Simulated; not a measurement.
# BrEr, PBE: a self-consistent calculation at fixed positions

Program: an electronic-structure code (development build), plane waves with its own PAW datasets. The cell is a known structure type with other elements put in, at an estimated volume. It was generated, and needn't be a real material.

## Input

Lengths are in Å, energies in eV and positions fractional. Keys for the starting density, mixing and convergence are left out.

```yaml
crystal:
  lattice:
    - [3.77941, 0.0, 0.0]
    - [0.0, 3.77941, 0.0]
    - [0.0, 0.0, 3.77941]
  atoms:
    - { symbol: Br, position: [0.0, 0.0, 0.0] }
    - { symbol: Er, position: [0.5, 0.5, 0.5] }
kpoints:
  mp_grid: { grid: [5, 5, 5], shift: [0.5, 0.5, 0.5] }
magnetization:
  spin_polarized: false
scf:
  occupations: { method: fermi_dirac, width: 0.0322 }
  lower_state_search: "off"
hamiltonian:
  pseudopotentials: { kind: paw }
  xc: pbe
basis:
  ecutwfc: 420
```

## Result

- Free energy: -14871.0118 eV per cell, -7435.5059 eV per atom (its zero depends on the PAW datasets)
- Energy extrapolated to zero smearing: -14870.9523 eV per cell
- Valence electrons: 29
- k-points at the start of the run: 10
- Spin: not polarised

Electrons near each atom are the smooth valence density's integral over a sphere (radii in Å: Br 1.40, Er 1.40). The spheres may overlap, only waves up to 11 Å⁻¹ are summed, and the values aren't ionic charges.

| Atom | Electrons |
|---|---|
| Br 1 | 6.10 |
| Er 2 | 20.04 |

Long-wave Fourier components of the smooth valence density, as its integral over the cell times exp(-iG·r), in electrons:

| h k l | d, Å | Re | Im |
|---|---|---|---|
| 0 0 1 | 3.779 | -12.6 | 0.00 |
| 0 1 0 | 3.779 | -12.6 | 0.00 |
| 1 0 0 | 3.779 | -12.6 | 0.00 |
| 0 1 1 | 2.672 | 15.8 | 0.00 |
| 0 1 -1 | 2.672 | 15.8 | 0.00 |
| 1 0 1 | 2.672 | 15.8 | 0.00 |
| 1 0 -1 | 2.672 | 15.8 | 0.00 |
| 1 1 0 | 2.672 | 15.8 | 0.00 |
| 1 -1 0 | 2.672 | 15.8 | 0.00 |
| 1 1 1 | 2.182 | -10.2 | 0.00 |
| 1 1 -1 | 2.182 | -10.2 | 0.00 |
| 1 -1 1 | 2.182 | -10.2 | 0.00 |
| 1 -1 -1 | 2.182 | -10.2 | 0.00 |
| 0 0 2 | 1.890 | 10.2 | 0.00 |

This state isn't known to be the ground state.
